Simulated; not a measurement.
# ErV2O8K3, PBE: a self-consistent calculation at fixed positions

Program: an electronic-structure code (development build), plane waves with its own PAW datasets. The cell is strained, with displaced atoms. It was generated, and needn't be a real material.

## Input

Lengths are in Å, energies in eV and positions fractional. Keys for the starting density, mixing and convergence are left out.

```yaml
crystal:
  lattice:
    - [5.878831, 0.099626, -0.061415]
    - [-2.853137, 5.17305, -0.030735]
    - [-0.079419, -0.091746, 7.801899]
  atoms:
    - { symbol: Er, position: [0.008104, 0.009766, 0.499311] }
    - { symbol: V, position: [0.667663, 0.327046, 0.747815] }
    - { symbol: V, position: [0.334858, 0.666611, 0.255338] }
    - { symbol: O, position: [0.661015, 0.33406, 0.960063] }
    - { symbol: O, position: [0.327462, 0.659363, 0.040274] }
    - { symbol: O, position: [0.353341, 0.17925, 0.672882] }
    - { symbol: O, position: [0.827825, 0.179286, 0.671621] }
    - { symbol: O, position: [0.824026, 0.655218, 0.67671] }
    - { symbol: O, position: [0.173633, 0.345196, 0.327185] }
    - { symbol: O, position: [0.173909, 0.821474, 0.326029] }
    - { symbol: O, position: [0.653342, 0.83135, 0.332236] }
    - { symbol: K, position: [0.668329, 0.33332, 0.300263] }
    - { symbol: K, position: [0.336679, 0.667497, 0.705715] }
    - { symbol: K, position: [0.999764, 0.997513, 0.999773] }
kpoints:
  mp_grid: { grid: [4, 4, 3], shift: [0.0, 0.0, 0.5] }
magnetization:
  spin_polarized: false
scf:
  occupations: { method: fermi_dirac }
  lower_state_search: "off"
hamiltonian:
  pseudopotentials: { kind: paw }
  xc: pbe
basis:
  ecutwfc: 420
```

## Result

- Free energy: -27078.5006 eV per cell, -1934.1786 eV per atom (its zero depends on the PAW datasets)
- Energy extrapolated to zero smearing: -27078.1548 eV per cell
- Valence electrons: 123
- k-points at the start of the run: 26
- Spin: not polarised

Electrons near each atom are the smooth valence density's integral over a sphere (radii in Å: Er 1.40, V 1.40, O 0.95, K 1.40). The spheres may overlap, only waves up to 11 Å⁻¹ are summed, and the values aren't ionic charges.

| Atom | Electrons |
|---|---|
| Er 1 | 20.09 |
| V 2 | 14.90 |
| V 3 | 14.72 |
| O 4 | 5.68 |
| O 5 | 5.66 |
| O 6 | 5.74 |
| O 7 | 5.77 |
| O 8 | 5.65 |
| O 9 | 5.69 |
| O 10 | 5.75 |
| O 11 | 5.71 |
| K 12 | 7.84 |
| K 13 | 7.85 |
| K 14 | 7.78 |

Long-wave Fourier components of the smooth valence density, as its integral over the cell times exp(-iG·r), in electrons:

| h k l | d, Å | Re | Im |
|---|---|---|---|
| 0 0 1 | 7.799 | -22.5 | 0.13 |
| 0 1 0 | 5.220 | 5.92 | -1.49 |
| 1 0 0 | 5.194 | 5.77 | -0.77 |
| 1 -1 0 | 5.049 | 5.80 | 0.52 |
| 0 1 -1 | 4.385 | -33.9 | 1.18 |
| 1 0 -1 | 4.383 | 2.76 | 0.92 |
| 0 1 1 | 4.292 | 2.00 | 1.18 |
| 1 0 1 | 4.266 | -33.4 | 0.06 |
| 1 -1 -1 | 4.250 | -33.1 | -0.60 |
| 1 -1 1 | 4.227 | 2.46 | -0.79 |
| 0 0 2 | 3.900 | -14.8 | 1.13 |
| 1 0 -2 | 3.163 | 28.1 | -0.61 |
| 0 1 -2 | 3.159 | 26.2 | -1.00 |
| 1 -1 -2 | 3.095 | 26.3 | 0.09 |

This state isn't known to be the ground state.
